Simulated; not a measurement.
# Sn4, r2SCAN: a self-consistent calculation at fixed positions

Program: an electronic-structure code (development build), plane waves with its own PAW datasets. The cell is strained, with displaced atoms. It was generated, and needn't be a real material.

## Input

Lengths are in Å, energies in eV and positions fractional. Keys for the starting density, mixing and convergence are left out.

```yaml
crystal:
  lattice:
    - [-2.908576, 2.719757, 4.944248]
    - [2.96053, -2.828274, 1.746133]
    - [2.989225, 2.80271, 1.646675]
  atoms:
    - { symbol: Sn, position: [0.003571, 0.992098, 0.043683] }
    - { symbol: Sn, position: [0.595861, 0.51752, 0.023389] }
    - { symbol: Sn, position: [0.134592, 0.683262, 0.467558] }
    - { symbol: Sn, position: [0.60373, 0.131444, 0.626813] }
kpoints:
  mp_grid: { grid: [3, 5, 5], shift: [0.5, 0.0, 0.0] }
magnetization:
  spin_polarized: false
scf:
  occupations: { method: fermi_dirac }
  lower_state_search: "off"
hamiltonian:
  pseudopotentials: { kind: paw }
  xc: r2scan
basis:
  ecutwfc: 500
```

## Result

- Free energy: -24152.9821 eV per cell, -6038.2455 eV per atom (its zero depends on the PAW datasets)
- Energy extrapolated to zero smearing: -24152.9541 eV per cell
- Valence electrons: 56
- k-points at the start of the run: 38
- Spin: not polarised

Electrons near each atom are the smooth valence density's integral over a sphere (radii in Å: Sn 1.40). The spheres may overlap, only waves up to 11 Å⁻¹ are summed, and the values aren't ionic charges.

| Atom | Electrons |
|---|---|
| Sn 1 | 12.29 |
| Sn 2 | 12.30 |
| Sn 3 | 12.23 |
| Sn 4 | 12.25 |

Long-wave Fourier components of the smooth valence density, as its integral over the cell times exp(-iG·r), in electrons:

| h k l | d, Å | Re | Im |
|---|---|---|---|
| 1 0 0 | 5.784 | 0.52 | 4.72 |
| 0 1 0 | 4.112 | 2.77 | 3.44 |
| 0 0 1 | 4.101 | 2.78 | 0.98 |
| 1 -1 0 | 4.059 | -0.57 | -10.2 |
| 1 0 1 | 4.011 | -4.51 | -0.03 |
| 0 1 1 | 3.424 | 5.79 | 1.98 |
| 1 -1 -1 | 2.962 | 28.0 | 6.35 |
| 1 1 1 | 2.932 | 6.03 | -21.8 |
| 1 0 -1 | 2.929 | 4.47 | 13.6 |
| 1 1 0 | 2.918 | 16.5 | 10.2 |
| 2 0 0 | 2.892 | 11.8 | -23.1 |
| 2 -1 0 | 2.863 | 4.46 | 6.61 |
| 2 0 1 | 2.833 | 12.3 | 4.37 |
| 1 -1 1 | 2.814 | 26.2 | -7.92 |

This state isn't known to be the ground state.
